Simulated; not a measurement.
# Se4Cu2Al2, PBEsol: a self-consistent calculation at fixed positions

Program: an electronic-structure code (development build), plane waves with its own PAW datasets. The cell is strained, with displaced atoms. It was generated, and needn't be a real material.

## Input

Lengths are in Å, energies in eV and positions fractional. Keys for the starting density, mixing and convergence are left out.

```yaml
crystal:
  lattice:
    - [-0.005874, 5.624261, -0.019805]
    - [5.583324, -0.005874, -0.01041]
    - [2.798846, 2.828449, -5.428935]
  atoms:
    - { symbol: Se, position: [0.340981, 0.366093, 0.791254] }
    - { symbol: Se, position: [0.636131, 0.158659, 0.25701] }
    - { symbol: Se, position: [0.924107, 0.919025, 0.744108] }
    - { symbol: Se, position: [0.163573, 0.63537, 0.258562] }
    - { symbol: Cu, position: [0.014667, 0.962338, 0.99445] }
    - { symbol: Cu, position: [0.794612, 0.258091, 0.542861] }
    - { symbol: Al, position: [0.472899, 0.466141, 0.019959] }
    - { symbol: Al, position: [0.209891, 0.769795, 0.530985] }
kpoints:
  mp_grid: { grid: [4, 4, 4], shift: [0.5, 0.0, 0.0] }
magnetization:
  spin_polarized: false
scf:
  occupations: { method: gaussian, width: 0.2111 }
  lower_state_search: "off"
hamiltonian:
  pseudopotentials: { kind: paw }
  xc: pbesol
basis:
  ecutwfc: 420
```

## Result

- Free energy: -35925.9821 eV per cell, -4490.7478 eV per atom (its zero depends on the PAW datasets)
- Energy extrapolated to zero smearing: -35925.9821 eV per cell
- Valence electrons: 108
- k-points at the start of the run: 32
- Spin: not polarised

Electrons near each atom are the smooth valence density's integral over a sphere (radii in Å: Se 1.40, Cu 1.40, Al 1.40). The spheres may overlap, only waves up to 11 Å⁻¹ are summed, and the values aren't ionic charges.

| Atom | Electrons |
|---|---|
| Se 1 | 15.25 |
| Se 2 | 15.11 |
| Se 3 | 15.71 |
| Se 4 | 15.29 |
| Cu 5 | 18.95 |
| Cu 6 | 18.68 |
| Al 7 | 2.38 |
| Al 8 | 2.47 |

Long-wave Fourier components of the smooth valence density, as the integral over the cell of the density times exp(-iG·r), in electrons:

| h k l | d, Å | Re | Im |
|---|---|---|---|
| 0 0 1 | 5.414 | 2.34 | 4.85 |
| 1 0 1 | 5.005 | 7.66 | -10.1 |
| 1 0 0 | 4.977 | 23.4 | 6.46 |
| 0 1 1 | 4.970 | 19.1 | 21.0 |
| 0 1 0 | 4.955 | 15.6 | -16.6 |
| 1 -1 0 | 3.966 | -0.21 | 0.01 |
| 1 1 1 | 3.958 | 2.89 | 10.4 |
| 1 1 2 | 3.207 | 8.35 | -50.3 |
| 1 -1 1 | 3.203 | 31.2 | 33.5 |
| 1 -1 -1 | 3.196 | 34.4 | -48.5 |
| 1 1 0 | 3.184 | 39.8 | 39.6 |
| 1 0 2 | 3.047 | 27.2 | 9.66 |
| 0 1 2 | 3.036 | 8.07 | -9.30 |
| 1 0 -1 | 3.028 | 9.02 | -24.3 |

This state isn't known to be the ground state.
